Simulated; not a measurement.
# Cs2I2Ag2Cl2Se, r2SCAN: a self-consistent calculation at fixed positions

Program: an electronic-structure code (development build), plane waves with its own PAW datasets. The cell is a crystal's, with a point defect. It was generated, and needn't be a real material.

## Input

Lengths are in Å, energies in eV and positions fractional. Keys for the starting density, mixing and convergence are left out.

```yaml
crystal:
  lattice:
    - [5.122006, -0.029479, -0.057532]
    - [2.608785, -7.355869, 0.060893]
    - [0.090962, 0.087457, -7.949295]
  atoms:
    - { symbol: Cs, position: [0.377847, 0.221655, 0.253437] }
    - { symbol: Cs, position: [0.65406, 0.766073, 0.750329] }
    - { symbol: I, position: [0.31982, 0.385705, 0.775345] }
    - { symbol: I, position: [0.723699, 0.612868, 0.273464] }
    - { symbol: Ag, position: [0.875904, 0.233798, 0.736088] }
    - { symbol: Ag, position: [0.146103, 0.756819, 0.260733] }
    - { symbol: Cl, position: [0.002865, 0.015393, 0.509724] }
    - { symbol: Cl, position: [0.008713, 0.009497, 0.987704] }
    - { symbol: Se, position: [0.247908, 0.566494, 0.97221] }
kpoints:
  mp_grid: { grid: [4, 3, 3], shift: [0.0, 0.5, 0.0] }
magnetization:
  spin_polarized: false
scf:
  occupations: { method: fermi_dirac, width: 0.03 }
  lower_state_search: "off"
hamiltonian:
  pseudopotentials: { kind: paw }
  xc: r2scan
basis:
  ecutwfc: 500
```

## Result

- Free energy: -49285.9432 eV per cell, -5476.2159 eV per atom (its zero depends on the PAW datasets)
- Energy extrapolated to zero smearing: -49285.9432 eV per cell
- Valence electrons: 120
- k-points at the start of the run: 19
- Spin: not polarised

Electrons near each atom are the smooth valence density's integral over a sphere (radii in Å: Cs 1.40, I 1.40, Ag 1.40, Cl 1.28, Se 1.40). The spheres may overlap, only waves up to 11 Å⁻¹ are summed, and the values aren't ionic charges.

| Atom | Electrons |
|---|---|
| Cs 1 | 6.69 |
| Cs 2 | 6.69 |
| I 3 | 15.61 |
| I 4 | 15.15 |
| Ag 5 | 18.08 |
| Ag 6 | 17.98 |
| Cl 7 | 6.27 |
| Cl 8 | 6.22 |
| Se 9 | 15.77 |

Long-wave Fourier components of the smooth valence density, as its integral over the cell times exp(-iG·r), in electrons:

| h k l | d, Å | Re | Im |
|---|---|---|---|
| 0 0 1 | 7.946 | 12.2 | 3.33 |
| 0 1 0 | 7.339 | -19.7 | 5.24 |
| 0 1 -1 | 5.455 | -51.1 | 4.16 |
| 0 1 1 | 5.330 | 25.1 | 2.77 |
| 1 1 0 | 4.854 | 21.5 | 12.1 |
| 1 0 0 | 4.816 | 17.0 | -13.4 |
| 1 0 1 | 4.173 | -5.89 | -16.9 |
| 1 1 1 | 4.168 | 2.38 | 19.1 |
| 1 1 -1 | 4.117 | 4.96 | 11.8 |
| 1 0 -1 | 4.066 | 2.08 | -16.3 |
| 0 0 2 | 3.973 | -40.5 | 11.6 |
| 0 2 0 | 3.670 | -15.8 | -12.9 |
| 1 2 0 | 3.560 | 8.26 | -12.5 |
| 0 1 -2 | 3.529 | 17.3 | 12.6 |

This state isn't known to be the ground state.
